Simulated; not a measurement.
# YGe2Rh2, a composed functional: a self-consistent calculation at fixed positions

Program: an electronic-structure code (development build), plane waves with its own PAW datasets. The cell is a known structure type with other elements put in, then strained and with its atoms displaced. It was generated, and needn't be a real material.

## Input

Lengths are in Å, energies in eV and positions fractional. Keys for the starting density, mixing and convergence are left out.

```yaml
crystal:
  lattice:
    - [0.011136, 4.11498, 0.050127]
    - [4.096118, 0.011136, -0.04889]
    - [2.113785, 2.001379, -5.166227]
  atoms:
    - { symbol: "Y", position: [0.975327, 0.933587, 0.980629] }
    - { symbol: Ge, position: [0.398331, 0.396485, 0.223083] }
    - { symbol: Ge, position: [0.591109, 0.642881, 0.776557] }
    - { symbol: Rh, position: [0.824795, 0.259166, 0.506048] }
    - { symbol: Rh, position: [0.325373, 0.743432, 0.464427] }
kpoints:
  mp_grid: { grid: [5, 5, 4], shift: [0.0, 0.0, 0.0] }
magnetization:
  spin_polarized: false
scf:
  occupations: { method: tetrahedron }
  lower_state_search: "off"
hamiltonian:
  pseudopotentials: { kind: paw }
  xc: { exchange: r2scan, correlation: pbe }
basis:
  ecutwfc: 500
```

## Result

- Free energy: -25296.7534 eV per cell, -5059.3507 eV per atom (its zero depends on the PAW datasets)
- Valence electrons: 73
- k-points at the start of the run: 51
- Spin: not polarised

Electrons near each atom are the smooth valence density's integral over a sphere (radii in Å: Y 1.40, Ge 1.40, Rh 1.40). The spheres may overlap, only waves up to 11 Å⁻¹ are summed, and the values aren't ionic charges.

| Atom | Electrons |
|---|---|
| Y 1 | 8.86 |
| Ge 2 | 13.63 |
| Ge 3 | 13.50 |
| Rh 4 | 16.45 |
| Rh 5 | 16.49 |

Long-wave Fourier components of the smooth valence density, as its integral over the cell times exp(-iG·r), in electrons:

| h k l | d, Å | Re | Im |
|---|---|---|---|
| 0 0 1 | 5.165 | -16.4 | -1.65 |
| 1 0 0 | 3.854 | -11.5 | 0.51 |
| 0 1 1 | 3.838 | -7.31 | 6.02 |
| 1 0 1 | 3.791 | -11.9 | 2.54 |
| 0 1 0 | 3.776 | -10.7 | 4.66 |
| 1 1 1 | 2.911 | 3.69 | 9.35 |
| 1 -1 0 | 2.894 | 4.70 | 11.0 |
| 1 0 -1 | 2.672 | 14.3 | -0.99 |
| 0 1 2 | 2.667 | 5.63 | 0.76 |
| 1 0 2 | 2.610 | 19.1 | 0.69 |
| 0 1 -1 | 2.605 | 12.6 | 0.20 |
| 0 0 2 | 2.582 | 4.99 | 4.32 |
| 1 -1 -1 | 2.562 | 25.1 | -10.3 |
| 1 1 0 | 2.536 | 23.0 | -6.47 |

This state isn't known to be the ground state.
